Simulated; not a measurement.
# O4N8H16C4, a composed functional: a self-consistent calculation at fixed positions

Program: an electronic-structure code (development build), plane waves with its own PAW datasets. The cell is a slab in vacuum. It was generated, and needn't be a real material.

## Input

Lengths are in Å, energies in eV and positions fractional. Keys for the starting density, mixing and convergence are left out.

```yaml
crystal:
  lattice:
    - [5.520749, 0.0, 0.0]
    - [-0.145661, -5.445866, 0.0]
    - [0.0, 0.0, 25.69847639]
  atoms:
    - { symbol: O, position: [0.521405, 0.012172, 0.44549157] }
    - { symbol: O, position: [0.547124, 0.026106, 0.62782538] }
    - { symbol: O, position: [0.014693, 0.511342, 0.41111781] }
    - { symbol: O, position: [0.045182, 0.527554, 0.59313622] }
    - { symbol: "N", position: [0.653907, 0.149358, 0.37098041] }
    - { symbol: "N", position: [0.682933, 0.167323, 0.55191048] }
    - { symbol: "N", position: [0.87435, 0.663368, 0.48761858] }
    - { symbol: "N", position: [0.909145, 0.678129, 0.66924109] }
    - { symbol: "N", position: [0.364327, 0.862474, 0.37055987] }
    - { symbol: "N", position: [0.389434, 0.87821, 0.55282771] }
    - { symbol: "N", position: [0.171526, 0.372406, 0.48646933] }
    - { symbol: "N", position: [0.198514, 0.392781, 0.6685675] }
    - { symbol: H, position: [0.766752, 0.261649, 0.39014349] }
    - { symbol: H, position: [0.796712, 0.282509, 0.57081833] }
    - { symbol: H, position: [0.770874, 0.771697, 0.46708003] }
    - { symbol: H, position: [0.795043, 0.787795, 0.6483081] }
    - { symbol: H, position: [0.256434, 0.754634, 0.39010579] }
    - { symbol: H, position: [0.284619, 0.771326, 0.57124975] }
    - { symbol: H, position: [0.273953, 0.258977, 0.46779133] }
    - { symbol: H, position: [0.304819, 0.282939, 0.64929348] }
    - { symbol: H, position: [0.645473, 0.142185, 0.33075891] }
    - { symbol: H, position: [0.672383, 0.159905, 0.51307315] }
    - { symbol: H, position: [0.860725, 0.645456, 0.34395822] }
    - { symbol: H, position: [0.889001, 0.661138, 0.52696346] }
    - { symbol: H, position: [0.36043, 0.861515, 0.33106779] }
    - { symbol: H, position: [0.385662, 0.872034, 0.51294844] }
    - { symbol: H, position: [0.148498, 0.358284, 0.34409454] }
    - { symbol: H, position: [0.173053, 0.375086, 0.52564237] }
    - { symbol: C, position: [0.516574, 0.010326, 0.39733191] }
    - { symbol: C, position: [0.54026, 0.026056, 0.57880289] }
    - { symbol: C, position: [0.022149, 0.513073, 0.46034116] }
    - { symbol: C, position: [0.051116, 0.532317, 0.64168887] }
kpoints:
  mp_grid: { grid: [3, 4, 1], shift: [0.5, 0.5, 0.0] }
magnetization:
  spin_polarized: false
scf:
  occupations: { method: fermi_dirac, width: 0.1149 }
  lower_state_search: "off"
hamiltonian:
  pseudopotentials: { kind: paw }
  xc:
    exchange: { pbe: { weight: 1.0, kappa: 0.499, mu: 0.1024 } }
    correlation: pbesol
efield:
  axis: 3
  dipole_correction: true
basis:
  ecutwfc: 420
```

## Result

- Free energy: -6469.6695 eV per cell, -202.1772 eV per atom (its zero depends on the PAW datasets)
- Energy extrapolated to zero smearing: -6469.4960 eV per cell
- Valence electrons: 96
- k-points at the start of the run: 6
- Spin: not polarised

Electrons near each atom are the smooth valence density's integral over a sphere (radii in Å: O 0.95, N 1.02, H 0.66, C 1.06). The spheres may overlap, only waves up to 11 Å⁻¹ are summed, and the values aren't ionic charges.

| Atom | Electrons |
|---|---|
| O 1 | 5.99 |
| O 2 | 5.91 |
| O 3 | 5.89 |
| O 4 | 5.93 |
| N 5 | 5.78 |
| N 6 | 5.75 |
| N 7 | 5.61 |
| N 8 | 5.15 |
| N 9 | 5.67 |
| N 10 | 5.73 |
| N 11 | 5.70 |
| N 12 | 5.22 |
| H 13 | 0.98 |
| H 14 | 0.96 |
| H 15 | 0.99 |
| H 16 | 0.91 |
| H 17 | 1.04 |
| H 18 | 1.11 |
| H 19 | 1.02 |
| H 20 | 1.00 |
| H 21 | 0.90 |
| H 22 | 0.97 |
| H 23 | 0.41 |
| H 24 | 0.94 |
| H 25 | 0.94 |
| H 26 | 0.92 |
| H 27 | 0.41 |
| H 28 | 0.95 |
| C 29 | 5.99 |
| C 30 | 5.84 |
| C 31 | 5.59 |
| C 32 | 5.76 |

Long-wave Fourier components of the smooth valence density, as its integral over the cell times exp(-iG·r), in electrons:

| h k l | d, Å | Re | Im |
|---|---|---|---|
| 0 0 1 | 25.698 | -76.2 | 5.87 |
| 0 0 2 | 12.849 | 31.4 | -4.79 |
| 0 0 3 | 8.566 | 7.83 | -2.19 |
| 0 0 4 | 6.425 | -20.9 | 7.38 |
| 1 0 0 | 5.519 | -0.23 | -1.11 |
| 0 1 0 | 5.446 | 0.10 | 1.10 |
| 1 0 1 | 5.396 | 2.43 | 6.55 |
| 1 0 -1 | 5.396 | -0.54 | -5.96 |
| 0 1 1 | 5.328 | -1.99 | -6.96 |
| 0 1 -1 | 5.328 | 0.15 | 6.00 |
| 0 0 5 | 5.140 | 11.0 | -5.19 |
| 1 0 2 | 5.071 | -2.58 | -4.33 |
| 1 0 -2 | 5.071 | -0.21 | 6.71 |
| 0 1 2 | 5.014 | 2.41 | 5.05 |

This state isn't known to be the ground state.
